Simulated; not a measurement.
# H2Se, r2SCAN0: a self-consistent calculation at fixed positions

Program: an electronic-structure code (development build), plane waves with its own PAW datasets. The cell is a known structure type with other elements put in, then strained and with its atoms displaced. It was generated, and needn't be a real material.

## Input

Lengths are in Å, energies in eV and positions fractional. Keys for the starting density, mixing and convergence are left out.

```yaml
crystal:
  lattice:
    - [0.025983, 2.814252, 2.83775]
    - [2.888548, -0.06974, 2.933474]
    - [2.977291, 2.998718, -0.158482]
  atoms:
    - { symbol: H, position: [0.146433, 0.330674, 0.271158] }
    - { symbol: H, position: [0.671531, 0.700554, 0.776918] }
    - { symbol: Se, position: [0.941246, 0.072895, 0.964207] }
kpoints:
  mp_grid: { grid: [4, 3, 3], shift: [0, 0, 0] }
magnetization:
  spin_polarized: false
scf:
  occupations: { method: fermi_dirac }
hamiltonian:
  pseudopotentials: { kind: paw }
  xc: r2scan0
basis:
  ecutwfc: 500
```

## Result

The hybrid ran on the mesh above. Its free energy and density were then corrected to a 6×5×5 mesh, by adding the change that an r2SCAN run showed between the two meshes.

- Free energy: -5504.9783 eV per cell, -1834.9928 eV per atom (its zero depends on the PAW datasets)
- Valence electrons: 18
- k-points at the start of the run: 19
- Spin: not polarised

Electrons near each atom are the smooth valence density's integral over a sphere (radii in Å: H 0.66, Se 1.40). The spheres may overlap, only waves up to 11 Å⁻¹ are summed, and the values aren't ionic charges.

| Atom | Electrons |
|---|---|
| H 1 | 0.37 |
| H 2 | 0.40 |
| Se 3 | 14.58 |

Long-wave Fourier components of the smooth valence density, as the integral over the cell of the density times exp(-iG·r), in electrons:

| h k l | d, Å | Re | Im |
|---|---|---|---|
| 0 0 1 | 3.562 | 11.6 | 2.69 |
| 0 1 0 | 3.421 | 10.0 | -5.16 |
| 1 1 1 | 3.317 | 11.6 | 1.64 |
| 1 0 0 | 3.277 | 10.6 | 4.16 |
| 1 1 0 | 2.956 | 9.80 | -1.49 |
| 1 0 1 | 2.932 | 7.86 | 5.58 |
| 0 1 1 | 2.918 | 9.39 | -2.25 |
| 0 1 -1 | 2.176 | 7.15 | -5.18 |
| 1 1 2 | 2.108 | 8.16 | 2.98 |
| 1 0 -1 | 2.096 | 8.45 | 1.61 |
| 1 2 1 | 2.057 | 7.97 | -2.33 |
| 1 -1 0 | 2.030 | 5.75 | 6.06 |
| 2 1 1 | 1.998 | 7.04 | 4.18 |
| 1 1 -1 | 1.839 | 6.64 | -2.28 |

This state isn't known to be the ground state.
